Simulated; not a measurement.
# Rb4Cu4O4, PBE: a self-consistent calculation at fixed positions

Program: an electronic-structure code (development build), plane waves with its own PAW datasets. The cell is a slab in vacuum. It was generated, and needn't be a real material.

## Input

Lengths are in Å, energies in eV and positions fractional. Keys for the starting density, mixing and convergence are left out.

```yaml
crystal:
  lattice:
    - [7.342654, 0.0, 0.0]
    - [1.007845, 7.258873, 0.0]
    - [0.0, 0.0, 17.280137]
  atoms:
    - { symbol: Rb, position: [0.401369, 0.396381, 0.244662] }
    - { symbol: Rb, position: [0.334199, 0.965238, 0.170143] }
    - { symbol: Rb, position: [0.867215, 0.881462, 0.069076] }
    - { symbol: Rb, position: [0.970983, 0.321941, 0.164074] }
    - { symbol: Cu, position: [0.293867, 0.544567, 0.052589] }
    - { symbol: Cu, position: [0.717414, 0.039637, 0.268142] }
    - { symbol: Cu, position: [0.044152, 0.751895, 0.26023] }
    - { symbol: Cu, position: [0.545605, 0.258631, 0.071725] }
    - { symbol: O, position: [0.278654, 0.29182, 0.115582] }
    - { symbol: O, position: [0.196383, 0.811148, 0.023938] }
    - { symbol: O, position: [0.037053, 0.000195, 0.203844] }
    - { symbol: O, position: [0.830865, 0.200657, 0.026818] }
kpoints:
  mp_grid: { grid: [3, 3, 1], shift: [0.5, 0.5, 0.0] }
magnetization:
  spin_polarized: false
scf:
  occupations: { method: fermi_dirac }
  lower_state_search: "off"
hamiltonian:
  pseudopotentials: { kind: paw }
  xc: pbe
basis:
  ecutwfc: 420
```

## Result

- Free energy: -41828.4123 eV per cell, -3485.7010 eV per atom (its zero depends on the PAW datasets)
- Energy extrapolated to zero smearing: -41828.1738 eV per cell
- Valence electrons: 136
- k-points at the start of the run: 5
- Spin: not polarised

Electrons near each atom are the smooth valence density's integral over a sphere (radii in Å: Rb 1.40, Cu 1.40, O 0.95). The spheres may overlap, only waves up to 11 Å⁻¹ are summed, and the values aren't ionic charges.

| Atom | Electrons |
|---|---|
| Rb 1 | 7.49 |
| Rb 2 | 7.62 |
| Rb 3 | 7.54 |
| Rb 4 | 7.56 |
| Cu 5 | 18.20 |
| Cu 6 | 18.01 |
| Cu 7 | 18.14 |
| Cu 8 | 18.19 |
| O 9 | 5.55 |
| O 10 | 5.37 |
| O 11 | 5.51 |
| O 12 | 5.36 |

Long-wave Fourier components of the smooth valence density, as its integral over the cell times exp(-iG·r), in electrons:

| h k l | d, Å | Re | Im |
|---|---|---|---|
| 0 0 1 | 17.280 | 66.5 | -90.7 |
| 0 0 2 | 8.640 | -13.9 | -52.2 |
| 1 0 0 | 7.273 | 3.76 | -11.0 |
| 0 1 0 | 7.259 | 11.8 | -9.97 |
| 1 0 1 | 6.703 | -11.1 | -25.2 |
| 1 0 -1 | 6.703 | -6.45 | -6.96 |
| 0 1 1 | 6.692 | -11.3 | -31.6 |
| 0 1 -1 | 6.692 | -4.73 | 2.14 |
| 0 0 3 | 5.760 | 12.1 | -3.82 |
| 1 0 2 | 5.564 | -36.5 | -4.56 |
| 1 0 -2 | 5.564 | -4.03 | -19.8 |
| 0 1 2 | 5.558 | -43.8 | -5.98 |
| 0 1 -2 | 5.558 | -6.65 | -17.0 |
| 1 1 0 | 5.532 | 30.5 | 65.0 |

This state isn't known to be the ground state.
